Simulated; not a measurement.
# TbB6, PBE +U: a self-consistent calculation at fixed positions

Program: an electronic-structure code (development build), plane waves with its own PAW datasets. The cell is a known structure type with other elements put in, then strained and with its atoms displaced. It was generated, and needn't be a real material.

## Input

Lengths are in Å, energies in eV and positions fractional. Keys for the starting density, mixing and convergence are left out.

```yaml
crystal:
  lattice:
    - [4.234056, 0.018176, -0.078125]
    - [0.018176, 4.031881, -0.069207]
    - [-0.078125, -0.069207, 4.227505]
  atoms:
    - { symbol: Tb, position: [0.510654, 0.50541, 0.486669], spin: 4.2 }
    - { symbol: B, position: [0.011407, 0.990773, 0.313222], spin: 0.0 }
    - { symbol: B, position: [0.003469, 0.991107, 0.692695], spin: 0.0 }
    - { symbol: B, position: [0.283112, 0.002324, 0.017744], spin: 0.0 }
    - { symbol: B, position: [0.70067, 0.98345, 0.007194], spin: 0.0 }
    - { symbol: B, position: [0.990998, 0.294866, 0.000846], spin: 0.0 }
    - { symbol: B, position: [0.998654, 0.68149, 0.978868], spin: 0.0 }
  symmetry: { detect: false, time_reversal: true }
kpoints:
  mp_grid: { grid: [4, 5, 4], shift: [0.5, 0.0, 0.5] }
magnetization:
  spin_polarized: true
scf:
  occupations: { method: cold, width: 0.0291 }
hamiltonian:
  pseudopotentials: { kind: paw }
  xc: pbe
  hubbard:
    projectors: all-electron-ortho-atomic
    sites: [{ species: Tb, l: f, u_eff: 2.91 }]
basis:
  ecutwfc: 420
```

## Result

- Free energy: -10881.4340 eV per cell, -1554.4906 eV per atom (its zero depends on the PAW datasets)
- Energy extrapolated to zero smearing: -10881.4336 eV per cell
- Valence electrons: 37
- k-points at the start of the run: 40
- Spin: collinear
- Total spin moment of the cell: about 5.8 μB

Electrons near each atom are the smooth valence density's integral over a sphere (radii in Å: Tb 1.40, B 1.15). The spheres may overlap, only waves up to 11 Å⁻¹ are summed, and the values aren't ionic charges. The spin moments are the program's own, from other spheres that don't overlap.

| Atom | Electrons | Spin moment, μB |
|---|---|---|
| Tb 1 | 16.63 | 5.73 |
| B 2 | 3.50 | 0.00 |
| B 3 | 3.51 | 0.00 |
| B 4 | 3.52 | 0.00 |
| B 5 | 3.36 | 0.00 |
| B 6 | 3.68 | 0.00 |
| B 7 | 3.61 | 0.00 |

Eigenvalues of the Hubbard occupation matrices (spin up; spin down):

- Tb 1 4f: 1.00 1.00 1.00 1.00 1.00 1.00 1.00; 0.00 0.01 0.01 0.01 0.01 0.28 0.99

Long-wave Fourier components of the smooth valence density, as the integral over the cell of the density times exp(-iG·r), in electrons:

| h k l | d, Å | Re | Im |
|---|---|---|---|
| 1 0 0 | 4.232 | -6.97 | 0.84 |
| 0 0 1 | 4.224 | -7.43 | -1.23 |
| 0 1 0 | 4.030 | -7.32 | 0.78 |
| 1 0 -1 | 3.046 | 12.8 | -1.94 |
| 0 1 -1 | 2.965 | 12.2 | -1.10 |
| 1 0 1 | 2.936 | 12.2 | 0.57 |
| 1 1 0 | 2.930 | 12.2 | -1.34 |
| 1 -1 0 | 2.907 | 12.3 | -0.63 |
| 0 1 1 | 2.868 | 11.6 | 0.24 |
| 1 1 -1 | 2.465 | -11.5 | 1.62 |
| 1 -1 -1 | 2.396 | -11.2 | 1.21 |
| 1 -1 1 | 2.393 | -11.2 | -0.37 |
| 1 1 1 | 2.353 | -11.4 | 0.00 |
| 2 0 0 | 2.116 | 9.69 | -1.27 |

This state isn't known to be the ground state. An open f shell has many self-consistent states, and a run often ends in a higher one.
